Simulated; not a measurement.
# Dy4Ge4Os2, r2SCAN: a self-consistent calculation at fixed positions

Program: an electronic-structure code (development build), plane waves with its own PAW datasets. The cell is a known structure type with other elements put in, then strained and with its atoms displaced. It was generated, and needn't be a real material.

## Input

Lengths are in Å, energies in eV and positions fractional. Keys for the starting density, mixing and convergence are left out.

```yaml
crystal:
  lattice:
    - [6.950205, -0.002816, 0.015718]
    - [-0.002816, 6.934684, -0.016593]
    - [0.009609, -0.010144, 4.254533]
  atoms:
    - { symbol: Dy, position: [0.172493, 0.677849, 0.479677] }
    - { symbol: Dy, position: [0.341378, 0.180384, 0.488786] }
    - { symbol: Dy, position: [0.798022, 0.322972, 0.530875] }
    - { symbol: Dy, position: [0.661995, 0.835954, 0.523603] }
    - { symbol: Ge, position: [0.630677, 0.137464, 0.005438] }
    - { symbol: Ge, position: [0.885223, 0.614694, 0.008468] }
    - { symbol: Ge, position: [0.365763, 0.863978, 0.989322] }
    - { symbol: Ge, position: [0.121843, 0.384148, 0.018972] }
    - { symbol: Os, position: [0.997319, 0.007743, 0.01133] }
    - { symbol: Os, position: [0.491439, 0.497582, 0.008484] }
kpoints:
  mp_grid: { grid: [3, 3, 4], shift: [0.5, 0.5, 0.5] }
magnetization:
  spin_polarized: false
scf:
  occupations: { method: fermi_dirac }
hamiltonian:
  pseudopotentials: { kind: paw }
  xc: r2scan
basis:
  ecutwfc: 500
```

## Result

- Free energy: -82466.0153 eV per cell, -8246.6015 eV per atom (its zero depends on the PAW datasets)
- Energy extrapolated to zero smearing: -82465.4440 eV per cell
- Valence electrons: 168
- k-points at the start of the run: 18
- Spin: not polarised

Electrons near each atom are the smooth valence density's integral over a sphere (radii in Å: Dy 1.40, Ge 1.40, Os 1.40). The spheres may overlap, only waves up to 11 Å⁻¹ are summed, and the values aren't ionic charges.

| Atom | Electrons |
|---|---|
| Dy 1 | 17.92 |
| Dy 2 | 17.90 |
| Dy 3 | 17.94 |
| Dy 4 | 17.88 |
| Ge 5 | 13.33 |
| Ge 6 | 13.24 |
| Ge 7 | 13.24 |
| Ge 8 | 13.27 |
| Os 9 | 14.52 |
| Os 10 | 14.63 |

Long-wave Fourier components of the smooth valence density, as its integral over the cell times exp(-iG·r), in electrons:

| h k l | d, Å | Re | Im |
|---|---|---|---|
| 1 0 0 | 6.950 | -3.81 | 0.34 |
| 0 1 0 | 6.935 | -1.43 | -1.90 |
| 1 -1 0 | 4.911 | -17.0 | -1.42 |
| 1 1 0 | 4.907 | -6.33 | 4.93 |
| 0 0 1 | 4.255 | 8.39 | -0.87 |
| 1 0 1 | 3.636 | -0.97 | -4.16 |
| 0 1 -1 | 3.634 | -2.99 | -1.83 |
| 1 0 -1 | 3.621 | 12.3 | 0.61 |
| 0 1 1 | 3.619 | -2.89 | 1.54 |
| 2 0 0 | 3.475 | -10.4 | -1.99 |
| 0 2 0 | 3.467 | -12.0 | 1.00 |
| 1 -1 1 | 3.226 | 8.71 | 0.88 |
| 1 1 -1 | 3.215 | 6.38 | -2.94 |
| 1 1 1 | 3.214 | 15.1 | -2.14 |

This state isn't known to be the ground state.
